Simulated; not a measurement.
# Zr2Pd6Ge6, PBEsol: a self-consistent calculation at fixed positions

Program: an electronic-structure code (development build), plane waves with its own PAW datasets. The cell is a known structure type with other elements put in, then strained and with its atoms displaced. It was generated, and needn't be a real material.

## Input

Lengths are in Å, energies in eV and positions fractional. Keys for the starting density, mixing and convergence are left out.

```yaml
crystal:
  lattice:
    - [3.8612, -0.053807, -0.034824]
    - [2.040333, -8.125236, -0.030105]
    - [0.064291, -0.011491, -7.303109]
  atoms:
    - { symbol: Zr, position: [0.010102, 0.976354, 0.755528] }
    - { symbol: Zr, position: [0.989709, 0.024931, 0.253227] }
    - { symbol: Pd, position: [0.185415, 0.656321, 0.445854] }
    - { symbol: Pd, position: [0.837577, 0.352304, 0.950629] }
    - { symbol: Pd, position: [0.807883, 0.349212, 0.553359] }
    - { symbol: Pd, position: [0.190891, 0.647616, 0.051029] }
    - { symbol: Pd, position: [0.654951, 0.681359, 0.748033] }
    - { symbol: Pd, position: [0.341949, 0.324788, 0.25485] }
    - { symbol: Ge, position: [0.439889, 0.143774, 0.968027] }
    - { symbol: Ge, position: [0.578053, 0.850646, 0.476375] }
    - { symbol: Ge, position: [0.574471, 0.851682, 0.032657] }
    - { symbol: Ge, position: [0.441579, 0.151781, 0.534002] }
    - { symbol: Ge, position: [0.272642, 0.475934, 0.762924] }
    - { symbol: Ge, position: [0.742339, 0.522901, 0.251792] }
kpoints:
  mp_grid: { grid: [5, 3, 3], shift: [0.5, 0.5, 0.0] }
magnetization:
  spin_polarized: false
scf:
  occupations: { method: cold, width: 0.1076 }
  lower_state_search: "off"
hamiltonian:
  pseudopotentials: { kind: paw }
  xc: pbesol
basis:
  ecutwfc: 420
```

## Result

- Free energy: -75226.9493 eV per cell, -5373.3535 eV per atom (its zero depends on the PAW datasets)
- Energy extrapolated to zero smearing: -75226.9509 eV per cell
- Valence electrons: 216
- k-points at the start of the run: 23
- Spin: not polarised

Electrons near each atom are the smooth valence density's integral over a sphere (radii in Å: Zr 1.40, Pd 1.40, Ge 1.40). The spheres may overlap, only waves up to 11 Å⁻¹ are summed, and the values aren't ionic charges.

| Atom | Electrons |
|---|---|
| Zr 1 | 9.97 |
| Zr 2 | 9.93 |
| Pd 3 | 17.42 |
| Pd 4 | 17.46 |
| Pd 5 | 17.43 |
| Pd 6 | 17.47 |
| Pd 7 | 17.53 |
| Pd 8 | 17.53 |
| Ge 9 | 13.29 |
| Ge 10 | 13.34 |
| Ge 11 | 13.29 |
| Ge 12 | 13.30 |
| Ge 13 | 13.18 |
| Ge 14 | 13.20 |

Long-wave Fourier components of the smooth valence density, as its integral over the cell times exp(-iG·r), in electrons:

| h k l | d, Å | Re | Im |
|---|---|---|---|
| 0 1 0 | 8.096 | -27.5 | 0.55 |
| 0 0 1 | 7.302 | 0.48 | 0.50 |
| 0 1 1 | 5.430 | -4.53 | 1.08 |
| 0 1 -1 | 5.415 | 2.66 | -1.02 |
| 0 2 0 | 4.048 | -11.7 | 0.99 |
| 1 1 0 | 3.778 | -11.0 | 1.00 |
| 1 0 0 | 3.731 | -19.6 | 1.21 |
| 0 0 2 | 3.651 | 19.7 | 1.75 |
| 0 2 1 | 3.545 | 6.03 | -1.11 |
| 0 2 -1 | 3.536 | 1.92 | 0.17 |
| 1 1 1 | 3.380 | 8.28 | -1.21 |
| 1 0 1 | 3.345 | -9.43 | -3.75 |
| 0 1 2 | 3.332 | 17.9 | -1.39 |
| 1 1 -1 | 3.331 | -12.4 | -0.52 |

This state isn't known to be the ground state.
